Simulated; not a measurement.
# Mn8P8Rb8, a composed functional: a self-consistent calculation at fixed positions

Program: an electronic-structure code (development build), plane waves with its own PAW datasets. The cell is strained, with displaced atoms. It was generated, and needn't be a real material.

## Input

Lengths are in Å, energies in eV and positions fractional. Keys for the starting density, mixing and convergence are left out.

```yaml
crystal:
  lattice:
    - [8.218298, 0.042416, -0.004557]
    - [0.042416, 8.323032, 0.056415]
    - [-0.004248, 0.052599, 7.690342]
  atoms:
    - { symbol: Mn, position: [0.987768, 0.98381, 0.040044] }
    - { symbol: Mn, position: [0.999156, 0.491008, 0.996194] }
    - { symbol: Mn, position: [0.521686, 0.99961, 0.994467] }
    - { symbol: Mn, position: [0.515457, 0.505845, 0.972839] }
    - { symbol: Mn, position: [0.237305, 0.291832, 0.018067] }
    - { symbol: Mn, position: [0.249491, 0.763372, 0.988581] }
    - { symbol: Mn, position: [0.769187, 0.25402, 0.993373] }
    - { symbol: Mn, position: [0.748844, 0.742636, 0.992806] }
    - { symbol: P, position: [0.978012, 0.257332, 0.16699] }
    - { symbol: P, position: [0.002799, 0.766542, 0.200258] }
    - { symbol: P, position: [0.507055, 0.248779, 0.17741] }
    - { symbol: P, position: [0.488793, 0.750549, 0.176843] }
    - { symbol: P, position: [0.269433, 0.002995, 0.808798] }
    - { symbol: P, position: [0.262271, 0.50359, 0.791826] }
    - { symbol: P, position: [0.748941, 0.00972, 0.820018] }
    - { symbol: P, position: [0.755256, 0.516172, 0.837201] }
    - { symbol: Rb, position: [0.000384, 0.265512, 0.647628] }
    - { symbol: Rb, position: [0.003152, 0.746048, 0.64469] }
    - { symbol: Rb, position: [0.510353, 0.251312, 0.623305] }
    - { symbol: Rb, position: [0.490953, 0.762929, 0.605022] }
    - { symbol: Rb, position: [0.24187, 0.030399, 0.350278] }
    - { symbol: Rb, position: [0.25162, 0.455236, 0.357123] }
    - { symbol: Rb, position: [0.727521, 0.995187, 0.356809] }
    - { symbol: Rb, position: [0.763247, 0.529255, 0.368271] }
kpoints:
  mp_grid: { grid: [3, 2, 3], shift: [0.0, 0.0, 0.0] }
magnetization:
  spin_polarized: false
scf:
  occupations: { method: gaussian, width: 0.0118 }
  lower_state_search: "off"
hamiltonian:
  pseudopotentials: { kind: paw }
  xc: { exchange: rpw86, correlation: lyp }
basis:
  ecutwfc: 420
```

## Result

- Free energy: -63973.3663 eV per cell, -2665.5569 eV per atom (its zero depends on the PAW datasets)
- Energy extrapolated to zero smearing: -63973.3636 eV per cell
- Valence electrons: 232
- k-points at the start of the run: 10
- Spin: not polarised

Electrons near each atom are the smooth valence density's integral over a sphere (radii in Å: Mn 1.40, P 1.39, Rb 1.40). The spheres may overlap, only waves up to 11 Å⁻¹ are summed, and the values aren't ionic charges.

| Atom | Electrons |
|---|---|
| Mn 1 | 14.52 |
| Mn 2 | 14.53 |
| Mn 3 | 14.49 |
| Mn 4 | 14.49 |
| Mn 5 | 14.40 |
| Mn 6 | 14.35 |
| Mn 7 | 14.67 |
| Mn 8 | 14.51 |
| P 9 | 4.90 |
| P 10 | 4.68 |
| P 11 | 4.56 |
| P 12 | 4.57 |
| P 13 | 4.46 |
| P 14 | 4.55 |
| P 15 | 4.65 |
| P 16 | 4.93 |
| Rb 17 | 7.53 |
| Rb 18 | 7.53 |
| Rb 19 | 7.53 |
| Rb 20 | 7.52 |
| Rb 21 | 7.54 |
| Rb 22 | 7.56 |
| Rb 23 | 7.55 |
| Rb 24 | 7.53 |

Long-wave Fourier components of the smooth valence density, as the integral over the cell of the density times exp(-iG·r), in electrons:

| h k l | d, Å | Re | Im |
|---|---|---|---|
| 0 1 0 | 8.322 | -3.33 | -0.19 |
| 1 0 0 | 8.218 | 2.05 | 4.64 |
| 0 0 1 | 7.690 | 85.9 | -1.06 |
| 1 1 0 | 5.878 | -5.68 | 0.32 |
| 1 -1 0 | 5.818 | -0.34 | 5.31 |
| 0 1 1 | 5.687 | -5.80 | -5.03 |
| 1 0 -1 | 5.618 | 5.48 | 9.68 |
| 1 0 1 | 5.612 | 2.66 | 0.79 |
| 0 1 -1 | 5.610 | -0.09 | 7.49 |
| 1 1 1 | 4.690 | 3.91 | 2.31 |
| 1 -1 -1 | 4.663 | -2.61 | 12.5 |
| 1 1 -1 | 4.650 | 2.19 | -3.63 |
| 1 -1 1 | 4.617 | -1.66 | -2.40 |
| 0 2 0 | 4.161 | 0.00 | 11.5 |

This state isn't known to be the ground state. Spin polarisation was switched off, and a magnetic state may lie much lower.
